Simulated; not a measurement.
# Sr2RuO4, LDA with spin-orbit coupling: a self-consistent calculation at fixed positions

Program: an electronic-structure code (development build), plane waves with its own PAW datasets. The cell is strained, with displaced atoms. It was generated, and needn't be a real material.

## Input

Lengths are in Å, energies in eV and positions fractional. Keys for the starting density, mixing and convergence are left out.

```yaml
crystal:
  lattice:
    - [-0.036422, 3.82514, 0.076504]
    - [3.741094, -0.036422, 0.0901]
    - [1.703788, 1.768226, -6.417327]
  atoms:
    - { symbol: Sr, position: [0.131483, 0.087071, 0.739786] }
    - { symbol: Sr, position: [0.849053, 0.810488, 0.320363] }
    - { symbol: Ru, position: [0.438193, 0.498579, 0.012681], spin: 2, spin_axis: [-0.00952, 0.99975, 0.02] }
    - { symbol: O, position: [0.504162, 0.000975, 0.996412] }
    - { symbol: O, position: [0.960348, 0.494717, 0.015823] }
    - { symbol: O, position: [0.358072, 0.327461, 0.321238] }
    - { symbol: O, position: [0.686079, 0.643817, 0.67508] }
kpoints:
  mp_grid: { grid: [5, 5, 3], shift: [0.0, 0.0, 0.0] }
magnetization:
  noncollinear: true
  spin_orbit: true
scf:
  occupations: { method: fermi_dirac }
hamiltonian:
  pseudopotentials: { kind: paw_fr }
  xc: lda
basis:
  ecutwfc: 420
```

## Result

- Free energy: -14875.4156 eV per cell, -2125.0594 eV per atom (its zero depends on the PAW datasets)
- Energy extrapolated to zero smearing: -14875.3516 eV per cell
- Valence electrons: 60
- k-points at the start of the run: 75
- Spin: spinor wavefunctions
- Total spin moment of the cell: about (0.0, -0.1, 0.3) μB

Electrons near each atom are the smooth valence density's integral over a sphere (radii in Å: Sr 1.40, Ru 1.40, O 0.95). The spheres may overlap, only waves up to 11 Å⁻¹ are summed, and the values aren't ionic charges. The spin moments are the program's own, under a smooth weight round each atom that overlaps its neighbours', so an atom can show some of a neighbour's spin and they needn't add up to the total.

| Atom | Electrons | Spin moment (x, y, z), μB |
|---|---|---|
| Sr 1 | 8.16 | 0.00, 0.00, 0.00 |
| Sr 2 | 8.16 | 0.00, 0.00, 0.00 |
| Ru 3 | 16.20 | 0.00, -0.03, 0.20 |
| O 4 | 5.80 | 0.00, -0.01, 0.07 |
| O 5 | 5.79 | 0.00, -0.01, 0.08 |
| O 6 | 5.61 | 0.00, 0.00, 0.01 |
| O 7 | 5.59 | 0.00, 0.00, 0.00 |

Long-wave Fourier components of the smooth valence density, as its integral over the cell times exp(-iG·r), in electrons:

| h k l | d, Å | Re | Im |
|---|---|---|---|
| 0 0 1 | 6.491 | 16.2 | -0.82 |
| 1 0 0 | 3.707 | -8.28 | -1.66 |
| 0 1 0 | 3.638 | -9.45 | 1.58 |
| 1 0 1 | 3.627 | -9.18 | -2.80 |
| 0 1 1 | 3.547 | -9.37 | 1.50 |
| 0 0 2 | 3.246 | 5.10 | 0.85 |
| 1 0 -1 | 2.924 | -7.67 | -5.84 |
| 0 1 -1 | 2.897 | -7.36 | -4.76 |
| 1 0 2 | 2.809 | -7.70 | -0.42 |
| 0 1 2 | 2.764 | -7.99 | 3.59 |
| 1 -1 0 | 2.700 | 15.8 | -1.59 |
| 1 1 1 | 2.645 | 15.8 | 3.15 |
| 1 1 0 | 2.504 | -5.03 | 1.79 |
| 1 -1 1 | 2.498 | -4.89 | 3.28 |

This state isn't known to be the ground state.
